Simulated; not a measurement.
# F6CdPd, r2SCAN +U with spin-orbit coupling: a self-consistent calculation at fixed positions

Program: an electronic-structure code (development build), plane waves with its own PAW datasets. The cell is strained, with displaced atoms. It was generated, and needn't be a real material.

## Input

Lengths are in Å, energies in eV and positions fractional. Keys for the starting density, mixing and convergence are left out.

```yaml
crystal:
  lattice:
    - [5.140055, -0.059147, 0.045132]
    - [-2.62125, 4.430494, -0.01394]
    - [-2.544487, 1.505952, 4.772286]
  atoms:
    - { symbol: F, position: [0.259425, 0.0753, 0.739522] }
    - { symbol: F, position: [0.936888, 0.416024, 0.761288] }
    - { symbol: F, position: [0.57428, 0.751069, 0.767746] }
    - { symbol: F, position: [0.730411, 0.923586, 0.240856] }
    - { symbol: F, position: [0.09963, 0.583348, 0.256246] }
    - { symbol: F, position: [0.415111, 0.246232, 0.246681] }
    - { symbol: Cd, position: [0.520287, 0.522209, 0.488292] }
    - { symbol: Pd, position: [0.016808, 0.00138, 0.012366], spin: 1, spin_axis: [-0.45324, 0.26825, 0.85007] }
kpoints:
  mp_grid: { grid: [4, 4, 4], shift: [0.5, 0.5, 0.5] }
magnetization:
  noncollinear: true
  spin_orbit: true
scf:
  occupations: { method: fermi_dirac }
hamiltonian:
  pseudopotentials: { kind: paw_fr }
  xc: r2scan
  hubbard:
    projectors: all-electron-ortho-atomic
    sites: [{ species: Pd, l: d, u_eff: 2.65 }]
basis:
  ecutwfc: 500
```

## Result

- Free energy: -20090.8677 eV per cell, -2511.3585 eV per atom (its zero depends on the PAW datasets)
- Energy extrapolated to zero smearing: -20090.8642 eV per cell
- Valence electrons: 80
- k-points at the start of the run: 64
- Spin: spinor wavefunctions
- Total spin moment of the cell: about (0.0, 0.0, 0.0) μB

Electrons near each atom are the smooth valence density's integral over a sphere (radii in Å: F 0.96, Cd 1.40, Pd 1.40). The spheres may overlap, only waves up to 11 Å⁻¹ are summed, and the values aren't ionic charges. The spin moments are the program's own, under a smooth weight round each atom that overlaps its neighbours', so an atom can show some of a neighbour's spin and they needn't add up to the total.

| Atom | Electrons | Spin moment (x, y, z), μB |
|---|---|---|
| F 1 | 6.62 | 0.00, 0.00, 0.00 |
| F 2 | 6.64 | 0.00, 0.00, 0.00 |
| F 3 | 6.63 | 0.00, 0.00, 0.00 |
| F 4 | 6.69 | 0.00, 0.00, 0.00 |
| F 5 | 6.66 | 0.00, 0.00, 0.00 |
| F 6 | 6.68 | 0.00, 0.00, 0.00 |
| Cd 7 | 18.98 | 0.00, 0.00, 0.00 |
| Pd 8 | 16.94 | -0.01, 0.00, 0.01 |

Eigenvalues of the Hubbard occupation matrices (spin and orbital together):

- Pd 8 4d: 0.51 0.51 0.53 0.54 0.98 0.98 0.98 0.98 0.99 0.99

Long-wave Fourier components of the smooth valence density, as its integral over the cell times exp(-iG·r), in electrons:

| h k l | d, Å | Re | Im |
|---|---|---|---|
| 0 0 1 | 4.791 | -1.04 | -2.36 |
| 1 -1 -1 | 4.263 | -2.27 | 1.88 |
| 1 0 0 | 4.222 | -3.31 | -1.07 |
| 0 1 0 | 4.202 | -1.46 | 2.11 |
| 1 -1 0 | 3.827 | 26.4 | 0.61 |
| 0 1 1 | 3.760 | 27.3 | -1.62 |
| 1 0 -1 | 3.720 | 26.8 | -2.96 |
| 1 0 1 | 2.805 | 23.2 | -0.78 |
| 1 -1 -2 | 2.786 | 26.3 | -1.20 |
| 0 1 -1 | 2.777 | 23.2 | -1.42 |
| 1 -2 -1 | 2.573 | 6.69 | 1.17 |
| 2 -1 -1 | 2.569 | 8.14 | -3.29 |
| 1 1 0 | 2.522 | 6.17 | -4.06 |
| 1 -1 1 | 2.435 | -1.84 | -1.64 |

This state isn't known to be the ground state.
